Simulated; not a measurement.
# Sr4Cd2Sn2, r2SCAN: a self-consistent calculation at fixed positions

Program: an electronic-structure code (development build), plane waves with its own PAW datasets. The cell is a known structure type with other elements put in, then strained and with its atoms displaced. It was generated, and needn't be a real material.

## Input

Lengths are in Å, energies in eV and positions fractional. Keys for the starting density, mixing and convergence are left out.

```yaml
crystal:
  lattice:
    - [5.253313, -0.075633, -0.053313]
    - [-2.692156, 4.586513, 0.095662]
    - [-0.108025, 0.161455, 10.703856]
  atoms:
    - { symbol: Sr, position: [0.351004, 0.693204, 0.400737] }
    - { symbol: Sr, position: [0.610268, 0.328469, 0.907216] }
    - { symbol: Sr, position: [0.32688, 0.744634, 0.061277] }
    - { symbol: Sr, position: [0.731125, 0.409087, 0.604245] }
    - { symbol: Cd, position: [0.987336, 0.046221, 0.242375] }
    - { symbol: Cd, position: [0.998701, 0.000746, 0.731803] }
    - { symbol: Sn, position: [0.226885, 0.605158, 0.716668] }
    - { symbol: Sn, position: [0.595546, 0.290472, 0.206722] }
kpoints:
  mp_grid: { grid: [4, 4, 2], shift: [0.0, 0.0, 0.5] }
magnetization:
  spin_polarized: false
scf:
  occupations: { method: fermi_dirac }
  lower_state_search: "off"
hamiltonian:
  pseudopotentials: { kind: paw }
  xc: r2scan
basis:
  ecutwfc: 500
```

## Result

- Free energy: -42834.0526 eV per cell, -5354.2566 eV per atom (its zero depends on the PAW datasets)
- Energy extrapolated to zero smearing: -42833.9758 eV per cell
- Valence electrons: 108
- k-points at the start of the run: 16
- Spin: not polarised

Electrons near each atom are the smooth valence density's integral over a sphere (radii in Å: Sr 1.40, Cd 1.40, Sn 1.40). The spheres may overlap, only waves up to 11 Å⁻¹ are summed, and the values aren't ionic charges.

| Atom | Electrons |
|---|---|
| Sr 1 | 8.03 |
| Sr 2 | 8.11 |
| Sr 3 | 8.10 |
| Sr 4 | 8.25 |
| Cd 5 | 18.75 |
| Cd 6 | 18.80 |
| Sn 7 | 12.48 |
| Sn 8 | 12.36 |

Long-wave Fourier components of the smooth valence density, as its integral over the cell times exp(-iG·r), in electrons:

| h k l | d, Å | Re | Im |
|---|---|---|---|
| 0 0 1 | 10.699 | 0.98 | 1.94 |
| 0 0 2 | 5.349 | -42.4 | -14.9 |
| 1 -1 0 | 4.604 | 6.92 | -0.17 |
| 0 1 0 | 4.546 | 10.0 | -5.25 |
| 1 0 0 | 4.492 | 12.9 | -3.44 |
| 1 -1 -1 | 4.279 | -1.90 | -4.78 |
| 0 1 1 | 4.229 | -6.36 | -13.8 |
| 1 -1 1 | 4.180 | -1.44 | -7.19 |
| 1 0 -1 | 4.145 | -12.6 | -8.71 |
| 0 1 -1 | 4.140 | 12.7 | 3.31 |
| 1 0 1 | 4.139 | -1.02 | 11.0 |
| 0 0 3 | 3.566 | 6.63 | -0.23 |
| 1 -1 -2 | 3.546 | -21.0 | -5.48 |
| 0 1 2 | 3.516 | -24.9 | 9.51 |

This state isn't known to be the ground state.
